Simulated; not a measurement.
# F8Zn2Sr2P, PBE: a self-consistent calculation at fixed positions

Program: an electronic-structure code (development build), plane waves with its own PAW datasets. The cell is a crystal's, with a point defect. It was generated, and needn't be a real material.

## Input

Lengths are in Å, energies in eV and positions fractional. Keys for the starting density, mixing and convergence are left out.

```yaml
crystal:
  lattice:
    - [-0.158094, 5.43384, 0.078094]
    - [5.784195, -0.158094, -0.022906]
    - [2.837557, 2.554324, -5.795528]
  atoms:
    - { symbol: F, position: [0.228461, 0.326177, 0.841368] }
    - { symbol: F, position: [0.07378, 0.191951, 0.335406] }
    - { symbol: F, position: [0.937786, 0.845242, 0.837051] }
    - { symbol: F, position: [0.588287, 0.475967, 0.341532] }
    - { symbol: F, position: [0.525441, 0.9358, 0.658514] }
    - { symbol: F, position: [0.674256, 0.063335, 0.164731] }
    - { symbol: F, position: [0.807976, 0.411964, 0.659659] }
    - { symbol: F, position: [0.161763, 0.776142, 0.167765] }
    - { symbol: Zn, position: [0.001216, 0.991291, 0.99997] }
    - { symbol: Zn, position: [0.756657, 0.242337, 0.502839] }
    - { symbol: Sr, position: [0.495027, 0.499586, 0.00111] }
    - { symbol: Sr, position: [0.253085, 0.75009, 0.501098] }
    - { symbol: P, position: [0.813628, 0.909626, 0.379347] }
kpoints:
  mp_grid: { grid: [4, 4, 3], shift: [0.0, 0.0, 0.5] }
magnetization:
  spin_polarized: false
scf:
  occupations: { method: fermi_dirac }
  lower_state_search: "off"
hamiltonian:
  pseudopotentials: { kind: paw }
  xc: pbe
basis:
  ecutwfc: 420
```

## Result

- Free energy: -20953.5422 eV per cell, -1611.8109 eV per atom (its zero depends on the PAW datasets)
- Energy extrapolated to zero smearing: -20953.4455 eV per cell
- Valence electrons: 105
- k-points at the start of the run: 26
- Spin: not polarised

Electrons near each atom are the smooth valence density's integral over a sphere (radii in Å: F 0.96, Zn 1.40, Sr 1.40, P 1.39). The spheres may overlap, only waves up to 11 Å⁻¹ are summed, and the values aren't ionic charges.

| Atom | Electrons |
|---|---|
| F 1 | 6.74 |
| F 2 | 6.78 |
| F 3 | 6.76 |
| F 4 | 6.72 |
| F 5 | 6.79 |
| F 6 | 6.78 |
| F 7 | 6.75 |
| F 8 | 6.76 |
| Zn 9 | 12.68 |
| Zn 10 | 12.78 |
| Sr 11 | 7.98 |
| Sr 12 | 8.11 |
| P 13 | 5.11 |

Long-wave Fourier components of the smooth valence density, as its integral over the cell times exp(-iG·r), in electrons:

| h k l | d, Å | Re | Im |
|---|---|---|---|
| 0 0 1 | 5.821 | -3.31 | -2.68 |
| 0 1 1 | 5.189 | 6.30 | 4.09 |
| 0 1 0 | 5.161 | 10.4 | -4.85 |
| 1 0 0 | 4.972 | 8.27 | 9.81 |
| 1 0 1 | 4.865 | 7.81 | -11.1 |
| 1 -1 0 | 4.071 | 2.49 | 1.78 |
| 1 1 1 | 3.849 | 1.47 | -0.36 |
| 1 -1 -1 | 3.378 | 27.0 | -0.60 |
| 1 -1 1 | 3.296 | 28.8 | -2.81 |
| 1 1 0 | 3.233 | 28.0 | 2.97 |
| 0 1 2 | 3.232 | 8.88 | -8.64 |
| 0 1 -1 | 3.211 | 7.66 | 10.6 |
| 1 0 -1 | 3.200 | 9.00 | -11.6 |
| 1 1 2 | 3.188 | 25.0 | -0.49 |

This state isn't known to be the ground state.
